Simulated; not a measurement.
# CrNaS2, LC-ωPBE: a self-consistent calculation at fixed positions

Program: an electronic-structure code (development build), plane waves with its own PAW datasets. The cell matches entry 1527169 of the Crystallography Open Database, at 0.983 times its volume per atom.

## Input

Lengths are in Å, energies in eV and positions fractional. Keys for the starting density, mixing and convergence are left out.

```yaml
crystal:
  lattice:
    - [6.83186021, 0.0, 0.0]
    - [5.9284536, 3.39525552, 0.0]
    - [5.9284536, 1.57744371, 3.00656544]
  atoms:
    - { symbol: Cr, position: [0.0, 0.0, 0.0], spin: 3.0 }
    - { symbol: Na, position: [0.5, 0.5, 0.5], spin: 0.0 }
    - { symbol: S, position: [0.264, 0.264, 0.264], spin: 0.0 }
    - { symbol: S, position: [0.736, 0.736, 0.736], spin: 0.0 }
kpoints:
  mp_grid: { grid: [6, 6, 6], shift: [0, 0, 0] }
magnetization:
  spin_polarized: true
scf:
  occupations: { method: fermi_dirac }
hamiltonian:
  pseudopotentials: { kind: paw }
  xc: lc_wpbe
basis:
  ecutwfc: 420
```

## Result

- Free energy: -6677.0883 eV per cell, -1669.2721 eV per atom (its zero depends on the PAW datasets)
- Energy extrapolated to zero smearing: -6677.0883 eV per cell
- Valence electrons: 35
- k-points at the start of the run: 32
- Spin: collinear
- Total spin moment of the cell: about 3.0 μB

Electrons near each atom are the smooth valence density's integral over a sphere (radii in Å: Cr 1.40, Na 1.40, S 1.32). The spheres may overlap, only waves up to 11 Å⁻¹ are summed, and the values aren't ionic charges. The spin moments are the program's own, from other spheres that don't overlap.

| Atom | Electrons | Spin moment, μB |
|---|---|---|
| Cr 1 | 13.21 | 2.86 |
| Na 2 | 8.34 | 0.00 |
| S 3 | 5.49 | -0.08 |
| S 4 | 5.49 | -0.08 |

Long-wave Fourier components of the smooth valence density, as its integral over the cell times exp(-iG·r), in electrons:

| h k l | d, Å | Re | Im |
|---|---|---|---|
| 1 1 1 | 6.524 | 7.04 | 0.00 |
| 2 2 2 | 3.262 | 11.3 | 0.00 |
| 0 1 0 | 3.007 | 2.15 | 0.00 |
| 0 0 1 | 3.007 | 2.15 | 0.00 |
| 1 0 0 | 3.007 | 2.15 | 0.00 |
| 0 1 1 | 2.905 | 10.6 | 0.00 |
| 1 0 1 | 2.905 | 10.6 | 0.00 |
| 1 1 0 | 2.905 | 10.6 | 0.00 |
| 1 2 1 | 2.584 | 18.2 | 0.00 |
| 1 1 2 | 2.584 | 18.2 | 0.00 |
| 2 1 1 | 2.584 | 18.2 | 0.00 |
| 1 2 2 | 2.402 | 0.48 | 0.00 |
| 2 2 1 | 2.402 | 0.48 | 0.00 |
| 2 1 2 | 2.402 | 0.48 | 0.00 |

This state isn't known to be the ground state. A hybrid can settle in a wrong state on a partly filled d or f shell, so these values are doubtful.
